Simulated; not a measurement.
# P2Au6Se6, PBEsol: a self-consistent calculation at fixed positions

Program: an electronic-structure code (development build), plane waves with its own PAW datasets. The cell is a known structure type with other elements put in, at an estimated volume, with no exact symmetry. It was generated, and needn't be a real material.

## Input

Lengths are in Å, energies in eV and positions fractional. Keys for the starting density, mixing and convergence are left out.

```yaml
crystal:
  lattice:
    - [5.75027292, 3.27486879, 2.8467876]
    - [-5.56627977, 3.04393881, 2.748751]
    - [-0.10799539, -6.43050349, 2.92255065]
  atoms:
    - { symbol: P, position: [0.979355, 0.96488, 0.967542] }
    - { symbol: P, position: [0.481024, 0.499484, 0.462487] }
    - { symbol: Au, position: [0.477963, 0.272351, 0.959081] }
    - { symbol: Au, position: [0.922527, 0.447813, 0.286976] }
    - { symbol: Au, position: [0.260894, 0.916561, 0.461196] }
    - { symbol: Au, position: [0.429452, 0.778991, 0.992261] }
    - { symbol: Au, position: [0.797161, 0.963555, 0.445332] }
    - { symbol: Au, position: [0.979726, 0.410724, 0.7748] }
    - { symbol: Se, position: [0.572084, 0.264293, 0.290602] }
    - { symbol: Se, position: [0.262757, 0.618185, 0.274565] }
    - { symbol: Se, position: [0.239001, 0.283013, 0.594697] }
    - { symbol: Se, position: [0.736653, 0.733165, 0.078645] }
    - { symbol: Se, position: [0.784706, 0.1332, 0.783753] }
    - { symbol: Se, position: [0.081091, 0.731317, 0.740439] }
kpoints:
  mp_grid: { grid: [3, 3, 3], shift: [0.5, 0.0, 0.5] }
magnetization:
  spin_polarized: false
scf:
  occupations: { method: fermi_dirac }
  lower_state_search: "off"
hamiltonian:
  pseudopotentials: { kind: paw }
  xc: pbesol
basis:
  ecutwfc: 420
```

## Result

- Free energy: -112063.0974 eV per cell, -8004.5070 eV per atom (its zero depends on the PAW datasets)
- Energy extrapolated to zero smearing: -112063.0927 eV per cell
- Valence electrons: 220
- k-points at the start of the run: 14
- Spin: not polarised

Electrons near each atom are the smooth valence density's integral over a sphere (radii in Å: P 1.39, Au 1.40, Se 1.40). The spheres may overlap, only waves up to 11 Å⁻¹ are summed, and the values aren't ionic charges.

| Atom | Electrons |
|---|---|
| P 1 | 4.30 |
| P 2 | 4.63 |
| Au 3 | 17.88 |
| Au 4 | 17.87 |
| Au 5 | 18.00 |
| Au 6 | 17.94 |
| Au 7 | 17.82 |
| Au 8 | 18.49 |
| Se 9 | 15.40 |
| Se 10 | 15.53 |
| Se 11 | 14.96 |
| Se 12 | 15.20 |
| Se 13 | 15.75 |
| Se 14 | 15.32 |

Long-wave Fourier components of the smooth valence density, as its integral over the cell times exp(-iG·r), in electrons:

| h k l | d, Å | Re | Im |
|---|---|---|---|
| 1 0 0 | 6.469 | 4.84 | -1.20 |
| 0 0 1 | 6.451 | -3.28 | -3.01 |
| 0 1 0 | 6.271 | -6.99 | -2.14 |
| 1 0 -1 | 5.663 | -33.7 | -7.79 |
| 1 -1 0 | 5.654 | -32.2 | 4.04 |
| 0 1 -1 | 5.465 | -30.5 | 0.51 |
| 1 -1 -1 | 4.282 | 7.45 | 0.92 |
| 1 -1 1 | 4.223 | -7.49 | -0.63 |
| 1 1 -1 | 4.128 | -1.06 | -2.23 |
| 1 0 1 | 3.932 | -17.2 | 40.7 |
| 0 1 1 | 3.909 | 0.71 | 21.3 |
| 1 1 0 | 3.853 | 1.71 | 19.7 |
| 2 -1 0 | 3.431 | -35.6 | 24.3 |
| 2 0 -1 | 3.408 | 33.1 | -8.33 |

This state isn't known to be the ground state.
